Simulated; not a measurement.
# Mo, r2SCAN: a self-consistent calculation at fixed positions

Program: an electronic-structure code (development build), plane waves with its own PAW datasets. The cell is a known structure type with other elements put in, then strained and with its atoms displaced. It was generated, and needn't be a real material.

## Input

Lengths are in Å, energies in eV and positions fractional. Keys for the starting density, mixing and convergence are left out.

```yaml
crystal:
  lattice:
    - [-1.620358, 1.61991, 1.626858]
    - [1.627375, -1.618676, 1.632642]
    - [1.630858, 1.629177, -1.625625]
  atoms:
    - { symbol: Mo, position: [0.036582, 0.047569, 0.085132] }
kpoints:
  mp_grid: { grid: [8, 8, 8], shift: [0.0, 0.0, 0.0] }
magnetization:
  spin_polarized: false
scf:
  occupations: { method: fermi_dirac }
  lower_state_search: "off"
hamiltonian:
  pseudopotentials: { kind: paw }
  xc: r2scan
basis:
  ecutwfc: 500
```

## Result

- Free energy: -4967.4761 eV per cell, -4967.4761 eV per atom (its zero depends on the PAW datasets)
- Energy extrapolated to zero smearing: -4967.4667 eV per cell
- Valence electrons: 14
- k-points at the start of the run: 260
- Spin: not polarised

Electrons near each atom are the smooth valence density's integral over a sphere (radii in Å: Mo 1.40). The spheres may overlap, only waves up to 11 Å⁻¹ are summed, and the values aren't ionic charges.

| Atom | Electrons |
|---|---|
| Mo 1 | 12.58 |

Long-wave Fourier components of the smooth valence density, as its integral over the cell times exp(-iG·r), in electrons:

| h k l | d, Å | Re | Im |
|---|---|---|---|
| 0 1 0 | 2.309 | 5.21 | -1.60 |
| 0 0 1 | 2.308 | 4.69 | -2.78 |
| 1 0 0 | 2.302 | 5.28 | -1.24 |
| 0 1 -1 | 2.300 | 5.26 | 1.27 |
| 1 0 -1 | 2.299 | 5.16 | 1.63 |
| 1 -1 0 | 2.293 | 5.38 | 0.37 |
| 1 1 -1 | 1.630 | 2.73 | 0.02 |
| 1 -1 -1 | 1.629 | 2.25 | 1.55 |
| 1 -1 1 | 1.625 | 2.42 | -1.22 |
| 0 1 1 | 1.335 | 1.02 | -1.12 |
| 1 1 0 | 1.334 | 1.30 | -0.76 |
| 1 0 1 | 1.332 | 1.08 | -1.04 |
| 1 0 -2 | 1.330 | 1.00 | 1.11 |
| 0 2 -1 | 1.330 | 1.49 | -0.09 |

This state isn't known to be the ground state.
